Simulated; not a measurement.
# GeRu, PBE0: a self-consistent calculation at fixed positions

Program: an electronic-structure code (development build), plane waves with its own PAW datasets. The cell is a known structure type with other elements put in, at an estimated volume. It was generated, and needn't be a real material.

## Input

Lengths are in Å, energies in eV and positions fractional. Keys for the starting density, mixing and convergence are left out.

```yaml
crystal:
  lattice:
    - [3.052903, 0.0, 0.0]
    - [0.0, 3.052903, 0.0]
    - [0.0, 0.0, 3.052903]
  atoms:
    - { symbol: Ge, position: [0.0, 0.0, 0.0], spin: 0.0 }
    - { symbol: Ru, position: [0.5, 0.5, 0.5], spin: 2.0 }
kpoints:
  mp_grid: { grid: [6, 6, 6], shift: [0, 0, 0] }
magnetization:
  spin_polarized: true
scf:
  occupations: { method: fermi_dirac, width: 0.0344 }
hamiltonian:
  pseudopotentials: { kind: paw }
  xc: pbe0
basis:
  ecutwfc: 420
```

## Result

- Free energy: -10176.4776 eV per cell, -5088.2388 eV per atom (its zero depends on the PAW datasets)
- Energy extrapolated to zero smearing: -10176.4776 eV per cell
- Valence electrons: 30
- k-points at the start of the run: 20
- Spin: collinear, with every site's spin moment under 0.01 μB

Electrons near each atom are the smooth valence density's integral over a sphere (radii in Å: Ge 1.40, Ru 1.40). The spheres may overlap, only waves up to 11 Å⁻¹ are summed, and the values aren't ionic charges.

| Atom | Electrons |
|---|---|
| Ge 1 | 13.13 |
| Ru 2 | 15.41 |

Long-wave Fourier components of the smooth valence density, as the integral over the cell of the density times exp(-iG·r), in electrons:

| h k l | d, Å | Re | Im |
|---|---|---|---|
| 0 0 1 | 3.053 | -0.12 | 0.00 |
| 0 1 0 | 3.053 | -0.12 | 0.00 |
| 1 0 0 | 3.053 | -0.12 | 0.00 |
| 0 1 1 | 2.159 | 14.2 | 0.00 |
| 0 1 -1 | 2.159 | 14.2 | 0.00 |
| 1 0 1 | 2.159 | 14.2 | 0.00 |
| 1 0 -1 | 2.159 | 14.2 | 0.00 |
| 1 1 0 | 2.159 | 14.2 | 0.00 |
| 1 -1 0 | 2.159 | 14.2 | 0.00 |
| 1 1 1 | 1.763 | 2.00 | 0.00 |
| 1 1 -1 | 1.763 | 2.00 | 0.00 |
| 1 -1 1 | 1.763 | 2.00 | 0.00 |
| 1 -1 -1 | 1.763 | 2.00 | 0.00 |
| 0 0 2 | 1.526 | 8.92 | 0.00 |

This state isn't known to be the ground state.
